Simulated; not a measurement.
# HSnSrGa, r2SCAN: a self-consistent calculation at fixed positions

Program: an electronic-structure code (development build), plane waves with its own PAW datasets. The cell is a known structure type with other elements put in, at an estimated volume, with no exact symmetry. It was generated, and needn't be a real material.

## Input

Lengths are in Å, energies in eV and positions fractional. Keys for the starting density, mixing and convergence are left out.

```yaml
crystal:
  lattice:
    - [2.0893417, 3.77529318, 0.01583677]
    - [-2.19734964, 3.83765177, -0.01221472]
    - [0.03313607, 0.00247018, 5.12932817]
  atoms:
    - { symbol: H, position: [0.686338, 0.657872, 0.948413] }
    - { symbol: Sn, position: [0.333671, 0.310235, 0.450343] }
    - { symbol: Sr, position: [0.925409, 0.067455, 0.021729] }
    - { symbol: Ga, position: [0.590273, 0.735185, 0.534383] }
kpoints:
  mp_grid: { grid: [5, 5, 4], shift: [0.5, 0.5, 0.0] }
magnetization:
  spin_polarized: false
scf:
  occupations: { method: fermi_dirac }
  lower_state_search: "off"
hamiltonian:
  pseudopotentials: { kind: paw }
  xc: r2scan
basis:
  ecutwfc: 500
```

## Result

- Free energy: -13400.7916 eV per cell, -3350.1979 eV per atom (its zero depends on the PAW datasets)
- Energy extrapolated to zero smearing: -13400.7885 eV per cell
- Valence electrons: 38
- k-points at the start of the run: 51
- Spin: not polarised

Electrons near each atom are the smooth valence density's integral over a sphere (radii in Å: H 0.66, Sn 1.40, Sr 1.40, Ga 1.40). The spheres may overlap, only waves up to 11 Å⁻¹ are summed, and the values aren't ionic charges.

| Atom | Electrons |
|---|---|
| H 1 | 0.64 |
| Sn 2 | 12.61 |
| Sr 3 | 8.05 |
| Ga 4 | 12.26 |

Long-wave Fourier components of the smooth valence density, as its integral over the cell times exp(-iG·r), in electrons:

| h k l | d, Å | Re | Im |
|---|---|---|---|
| 0 0 1 | 5.129 | -13.7 | -1.80 |
| 1 1 0 | 3.805 | -5.42 | -1.78 |
| 0 1 0 | 3.781 | 0.21 | -0.69 |
| 1 0 0 | 3.689 | -8.57 | 0.44 |
| 0 1 -1 | 3.059 | 12.4 | -2.93 |
| 1 1 1 | 3.058 | 17.3 | 1.28 |
| 1 1 -1 | 3.054 | 9.22 | 1.42 |
| 0 1 1 | 3.028 | 2.74 | -2.81 |
| 1 0 1 | 3.012 | 12.1 | 3.72 |
| 1 0 -1 | 2.978 | 18.2 | 5.65 |
| 0 0 2 | 2.564 | 17.3 | 0.00 |
| 1 2 0 | 2.211 | 15.7 | -2.16 |
| 2 1 0 | 2.156 | 14.9 | 5.74 |
| 1 -1 0 | 2.143 | 12.2 | 6.88 |

This state isn't known to be the ground state.
